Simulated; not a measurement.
# La3NAl, a composed functional: a self-consistent calculation at fixed positions

Program: an electronic-structure code (development build), plane waves with its own PAW datasets. The cell is a known structure type with other elements put in, then strained and with its atoms displaced. It was generated, and needn't be a real material.

## Input

Lengths are in Å, energies in eV and positions fractional. Keys for the starting density, mixing and convergence are left out.

```yaml
crystal:
  lattice:
    - [4.877514, 0.025902, -0.044122]
    - [0.025902, 4.973334, -0.027428]
    - [-0.044122, -0.027428, 4.818951]
  atoms:
    - { symbol: La, position: [0.511382, 0.486483, 0.000304] }
    - { symbol: La, position: [0.994841, 0.50086, 0.491463] }
    - { symbol: La, position: [0.492712, 0.009349, 0.498519] }
    - { symbol: "N", position: [0.497935, 0.509867, 0.508276] }
    - { symbol: Al, position: [0.016418, 0.993527, 0.003474] }
kpoints:
  mp_grid: { grid: [4, 4, 4], shift: [0.5, 0.0, 0.5] }
magnetization:
  spin_polarized: false
scf:
  occupations: { method: fermi_dirac }
  lower_state_search: "off"
hamiltonian:
  pseudopotentials: { kind: paw }
  xc:
    exchange: { pbe: { weight: 1.0, kappa: 0.509, mu: 0.1577 } }
    correlation: lda
basis:
  ecutwfc: 420
```

## Result

- Free energy: -19665.6738 eV per cell, -3933.1348 eV per atom (its zero depends on the PAW datasets)
- Energy extrapolated to zero smearing: -19665.6398 eV per cell
- Valence electrons: 41
- k-points at the start of the run: 32
- Spin: not polarised

Electrons near each atom are the smooth valence density's integral over a sphere (radii in Å: La 1.40, N 1.02, Al 1.40). The spheres may overlap, only waves up to 11 Å⁻¹ are summed, and the values aren't ionic charges.

| Atom | Electrons |
|---|---|
| La 1 | 8.45 |
| La 2 | 8.43 |
| La 3 | 8.40 |
| N 4 | 4.99 |
| Al 5 | 2.01 |

Long-wave Fourier components of the smooth valence density, as its integral over the cell times exp(-iG·r), in electrons:

| h k l | d, Å | Re | Im |
|---|---|---|---|
| 0 1 0 | 4.973 | -10.0 | -0.67 |
| 1 0 0 | 4.877 | -9.92 | 0.17 |
| 0 0 1 | 4.818 | -9.85 | -0.28 |
| 1 1 0 | 3.500 | -0.19 | -0.26 |
| 0 1 -1 | 3.480 | -0.17 | -0.37 |
| 1 -1 0 | 3.464 | -0.22 | -1.33 |
| 1 0 -1 | 3.459 | -0.21 | 0.81 |
| 0 1 1 | 3.441 | -0.18 | -0.35 |
| 1 0 1 | 3.397 | -0.17 | -0.07 |
| 1 1 -1 | 2.860 | 8.09 | -0.15 |
| 1 -1 -1 | 2.819 | 7.77 | -0.73 |
| 1 -1 1 | 2.806 | 7.61 | 0.03 |
| 1 1 1 | 2.804 | 7.69 | 0.61 |
| 0 2 0 | 2.486 | 11.3 | -0.24 |

This state isn't known to be the ground state.
